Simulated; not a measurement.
# Cu2P2Na4, PBE: a self-consistent calculation at fixed positions

Program: an electronic-structure code (development build), plane waves with its own PAW datasets. The cell is strained, with displaced atoms. It was generated, and needn't be a real material.

## Input

Lengths are in Å, energies in eV and positions fractional. Keys for the starting density, mixing and convergence are left out.

```yaml
crystal:
  lattice:
    - [4.261469, 3.369415, 0.010102]
    - [4.220046, -3.317961, -0.030318]
    - [0.012358, -0.030692, -5.063349]
  atoms:
    - { symbol: Cu, position: [0.502065, 0.49414, 0.994949] }
    - { symbol: Cu, position: [0.511575, 0.497636, 0.474917] }
    - { symbol: P, position: [0.235194, 0.755622, 0.75403] }
    - { symbol: P, position: [0.760223, 0.242196, 0.24832] }
    - { symbol: Na, position: [0.67114, 0.0074, 0.717216] }
    - { symbol: Na, position: [0.30368, 0.002941, 0.259982] }
    - { symbol: Na, position: [0.942076, 0.703316, 0.239647] }
    - { symbol: Na, position: [0.022276, 0.314691, 0.768662] }
kpoints:
  mp_grid: { grid: [4, 4, 4], shift: [0.5, 0.5, 0.0] }
magnetization:
  spin_polarized: false
scf:
  occupations: { method: fermi_dirac }
  lower_state_search: "off"
hamiltonian:
  pseudopotentials: { kind: paw }
  xc: pbe
basis:
  ecutwfc: 420
```

## Result

- Free energy: -20709.7858 eV per cell, -2588.7232 eV per atom (its zero depends on the PAW datasets)
- Energy extrapolated to zero smearing: -20709.7841 eV per cell
- Valence electrons: 84
- k-points at the start of the run: 32
- Spin: not polarised

Electrons near each atom are the smooth valence density's integral over a sphere (radii in Å: Cu 1.40, P 1.39, Na 1.40). The spheres may overlap, only waves up to 11 Å⁻¹ are summed, and the values aren't ionic charges.

| Atom | Electrons |
|---|---|
| Cu 1 | 19.00 |
| Cu 2 | 18.96 |
| P 3 | 4.71 |
| P 4 | 5.02 |
| Na 5 | 8.36 |
| Na 6 | 8.36 |
| Na 7 | 8.38 |
| Na 8 | 8.35 |

Long-wave Fourier components of the smooth valence density, as the integral over the cell of the density times exp(-iG·r), in electrons:

| h k l | d, Å | Re | Im |
|---|---|---|---|
| 1 0 0 | 5.283 | -25.1 | 2.69 |
| 0 1 0 | 5.220 | -23.8 | -1.10 |
| 0 0 1 | 5.063 | -0.33 | -2.33 |
| 1 1 0 | 4.240 | 24.9 | -1.18 |
| 1 0 -1 | 3.667 | 5.79 | -3.24 |
| 0 1 1 | 3.657 | 5.70 | 0.50 |
| 1 0 1 | 3.643 | -2.06 | -0.35 |
| 0 1 -1 | 3.612 | -10.8 | -1.60 |
| 1 -1 0 | 3.343 | 18.6 | -3.02 |
| 1 1 1 | 3.259 | -1.19 | -1.78 |
| 1 1 -1 | 3.243 | 1.86 | 1.82 |
| 1 -1 -1 | 2.806 | 24.7 | 5.25 |
| 1 -1 1 | 2.775 | -23.1 | -5.01 |
| 2 0 0 | 2.641 | 27.1 | -1.31 |

This state isn't known to be the ground state.
